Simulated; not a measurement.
# Zr2Te2Sb2, r2SCAN: a self-consistent calculation at fixed positions

Program: an electronic-structure code (development build), plane waves with its own PAW datasets. The cell is a known structure type with other elements put in, at an estimated volume. It was generated, and needn't be a real material.

## Input

Lengths are in Å, energies in eV and positions fractional. Keys for the starting density, mixing and convergence are left out.

```yaml
crystal:
  lattice:
    - [3.967341, 0.0, 0.0]
    - [0.0, 3.967341, 0.0]
    - [0.0, 0.0, 10.202162]
  atoms:
    - { symbol: Zr, position: [0.25, 0.25, 0.7238] }
    - { symbol: Zr, position: [0.75, 0.75, 0.2762] }
    - { symbol: Te, position: [0.25, 0.25, 0.1399] }
    - { symbol: Te, position: [0.75, 0.75, 0.8601] }
    - { symbol: Sb, position: [0.75, 0.25, 0.5] }
    - { symbol: Sb, position: [0.25, 0.75, 0.5] }
kpoints:
  mp_grid: { grid: [5, 5, 2], shift: [0.0, 0.0, 0.5] }
magnetization:
  spin_polarized: false
scf:
  occupations: { method: fermi_dirac }
  lower_state_search: "off"
hamiltonian:
  pseudopotentials: { kind: paw }
  xc: r2scan
basis:
  ecutwfc: 500
```

## Result

- Free energy: -35381.6509 eV per cell, -5896.9418 eV per atom (its zero depends on the PAW datasets)
- Energy extrapolated to zero smearing: -35381.6091 eV per cell
- Valence electrons: 86
- k-points at the start of the run: 6
- Spin: not polarised

Electrons near each atom are the smooth valence density's integral over a sphere (radii in Å: Zr 1.40, Te 1.40, Sb 1.40). The spheres may overlap, only waves up to 11 Å⁻¹ are summed, and the values aren't ionic charges.

| Atom | Electrons |
|---|---|
| Zr 1 | 9.86 |
| Zr 2 | 9.86 |
| Te 3 | 14.12 |
| Te 4 | 14.12 |
| Sb 5 | 13.42 |
| Sb 6 | 13.42 |

Long-wave Fourier components of the smooth valence density, as its integral over the cell times exp(-iG·r), in electrons:

| h k l | d, Å | Re | Im |
|---|---|---|---|
| 0 0 1 | 10.202 | -12.6 | 0.00 |
| 0 0 2 | 5.101 | 2.41 | 0.00 |
| 0 1 1 | 3.698 | -2.82 | 0.00 |
| 0 1 -1 | 3.698 | 2.82 | 0.00 |
| 1 0 1 | 3.698 | -2.82 | 0.00 |
| 1 0 -1 | 3.698 | 2.82 | 0.00 |
| 0 0 3 | 3.401 | -31.2 | 0.00 |
| 0 1 2 | 3.132 | -23.3 | 0.00 |
| 0 1 -2 | 3.132 | 23.3 | 0.00 |
| 1 0 2 | 3.132 | -23.3 | 0.00 |
| 1 0 -2 | 3.132 | 23.3 | 0.00 |
| 1 1 0 | 2.805 | -11.5 | 0.00 |
| 1 -1 0 | 2.805 | 11.5 | 0.00 |
| 1 1 1 | 2.705 | -25.4 | 0.00 |

This state isn't known to be the ground state.
